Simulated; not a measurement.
# Mg8Ba4, a composed functional: a self-consistent calculation at fixed positions

Program: an electronic-structure code (development build), plane waves with its own PAW datasets. The cell is a known structure type with other elements put in, at an estimated volume. It was generated, and needn't be a real material.

## Input

Lengths are in Å, energies in eV and positions fractional. Keys for the starting density, mixing and convergence are left out.

```yaml
crystal:
  lattice:
    - [7.404384, 0.0, 0.0]
    - [0.0, 4.401799, 0.0]
    - [0.0, 0.0, 8.8758]
  atoms:
    - { symbol: Mg, position: [0.1393, 0.25, 0.4265] }
    - { symbol: Mg, position: [0.3607, 0.75, 0.9265] }
    - { symbol: Mg, position: [0.6393, 0.25, 0.0735] }
    - { symbol: Mg, position: [0.8607, 0.75, 0.5735] }
    - { symbol: Ba, position: [0.2366, 0.25, 0.1215] }
    - { symbol: Ba, position: [0.2634, 0.75, 0.6215] }
    - { symbol: Ba, position: [0.7366, 0.25, 0.3785] }
    - { symbol: Ba, position: [0.7634, 0.75, 0.8785] }
    - { symbol: Mg, position: [0.029, 0.25, 0.8387] }
    - { symbol: Mg, position: [0.471, 0.75, 0.3387] }
    - { symbol: Mg, position: [0.529, 0.25, 0.6613] }
    - { symbol: Mg, position: [0.971, 0.75, 0.1613] }
kpoints:
  mp_grid: { grid: [3, 4, 2], shift: [0.5, 0.5, 0.5] }
magnetization:
  spin_polarized: false
scf:
  occupations: { method: fermi_dirac }
  lower_state_search: "off"
hamiltonian:
  pseudopotentials: { kind: paw }
  xc: { exchange: r2scan, correlation: pbe }
basis:
  ecutwfc: 500
```

## Result

- Free energy: -39255.3935 eV per cell, -3271.2828 eV per atom (its zero depends on the PAW datasets)
- Energy extrapolated to zero smearing: -39255.2884 eV per cell
- Valence electrons: 120
- k-points at the start of the run: 4
- Spin: not polarised

Electrons near each atom are the smooth valence density's integral over a sphere (radii in Å: Mg 1.40, Ba 1.40). The spheres may overlap, only waves up to 11 Å⁻¹ are summed, and the values aren't ionic charges.

| Atom | Electrons |
|---|---|
| Mg 1 | 9.05 |
| Mg 2 | 9.05 |
| Mg 3 | 9.05 |
| Mg 4 | 9.05 |
| Ba 5 | 7.64 |
| Ba 6 | 7.64 |
| Ba 7 | 7.64 |
| Ba 8 | 7.64 |
| Mg 9 | 8.96 |
| Mg 10 | 8.96 |
| Mg 11 | 8.96 |
| Mg 12 | 8.96 |

Long-wave Fourier components of the smooth valence density, as its integral over the cell times exp(-iG·r), in electrons:

| h k l | d, Å | Re | Im |
|---|---|---|---|
| 1 0 1 | 5.686 | -0.15 | 0.00 |
| 1 0 -1 | 5.686 | -0.15 | 0.00 |
| 0 0 2 | 4.438 | 6.56 | 0.00 |
| 0 1 1 | 3.943 | -1.30 | 0.00 |
| 0 1 -1 | 3.943 | 1.30 | 0.00 |
| 1 0 2 | 3.807 | 4.90 | 0.00 |
| 1 0 -2 | 3.807 | -4.90 | 0.00 |
| 2 0 0 | 3.702 | 4.82 | 0.00 |
| 1 1 1 | 3.481 | 5.45 | 0.00 |
| 1 1 -1 | 3.481 | 5.45 | 0.00 |
| 1 -1 1 | 3.481 | -5.45 | 0.00 |
| 1 -1 -1 | 3.481 | -5.45 | 0.00 |
| 2 0 1 | 3.417 | -5.98 | 0.00 |
| 2 0 -1 | 3.417 | 5.98 | 0.00 |

This state isn't known to be the ground state.
